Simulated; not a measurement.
# EuMnGa3, a composed functional: a self-consistent calculation at fixed positions

Program: an electronic-structure code (development build), plane waves with its own PAW datasets. The cell is a known structure type with other elements put in, then strained and with its atoms displaced. It was generated, and needn't be a real material.

## Input

Lengths are in Å, energies in eV and positions fractional. Keys for the starting density, mixing and convergence are left out.

```yaml
crystal:
  lattice:
    - [0.041456, 4.301237, -0.082196]
    - [4.242315, 0.041456, 0.064118]
    - [2.061417, 2.274503, -5.352402]
  atoms:
    - { symbol: Eu, position: [0.129627, 0.088631, 0.733451] }
    - { symbol: Mn, position: [0.531782, 0.527729, 0.941001] }
    - { symbol: Ga, position: [0.890731, 0.384581, 0.204772] }
    - { symbol: Ga, position: [0.404537, 0.842291, 0.226544] }
    - { symbol: Ga, position: [0.791647, 0.769901, 0.485533] }
kpoints:
  mp_grid: { grid: [5, 5, 4], shift: [0.5, 0.5, 0.5] }
magnetization:
  spin_polarized: false
scf:
  occupations: { method: gaussian, width: 0.2426 }
  lower_state_search: "off"
hamiltonian:
  pseudopotentials: { kind: paw }
  xc: { exchange: { pbe: 0.73, rpw86: 0.27 }, correlation: pbe }
basis:
  ecutwfc: 420
```

## Result

- Free energy: -24056.3738 eV per cell, -4811.2748 eV per atom (its zero depends on the PAW datasets)
- Energy extrapolated to zero smearing: -24055.9391 eV per cell
- Valence electrons: 71
- k-points at the start of the run: 50
- Spin: not polarised

Electrons near each atom are the smooth valence density's integral over a sphere (radii in Å: Eu 1.40, Mn 1.40, Ga 1.40). The spheres may overlap, only waves up to 11 Å⁻¹ are summed, and the values aren't ionic charges.

| Atom | Electrons |
|---|---|
| Eu 1 | 14.72 |
| Mn 2 | 14.51 |
| Ga 3 | 12.14 |
| Ga 4 | 12.16 |
| Ga 5 | 12.30 |

Long-wave Fourier components of the smooth valence density, as its integral over the cell times exp(-iG·r), in electrons:

| h k l | d, Å | Re | Im |
|---|---|---|---|
| 0 0 1 | 5.338 | 4.47 | -4.69 |
| 1 0 1 | 4.042 | -4.45 | -1.51 |
| 0 1 0 | 3.983 | -2.60 | 7.99 |
| 1 0 0 | 3.935 | -1.56 | 4.54 |
| 0 1 1 | 3.900 | -6.40 | -0.91 |
| 1 1 1 | 3.050 | 10.4 | -2.52 |
| 1 -1 0 | 2.988 | 11.1 | -0.09 |
| 1 0 2 | 2.795 | -12.4 | 7.25 |
| 0 1 -1 | 2.768 | -18.5 | -12.5 |
| 1 0 -1 | 2.690 | -17.5 | -7.86 |
| 0 1 2 | 2.686 | -16.8 | 6.36 |
| 0 0 2 | 2.669 | -8.22 | -0.80 |
| 1 -1 1 | 2.663 | 1.82 | 28.5 |
| 1 1 2 | 2.654 | -8.72 | 28.7 |

This state isn't known to be the ground state.
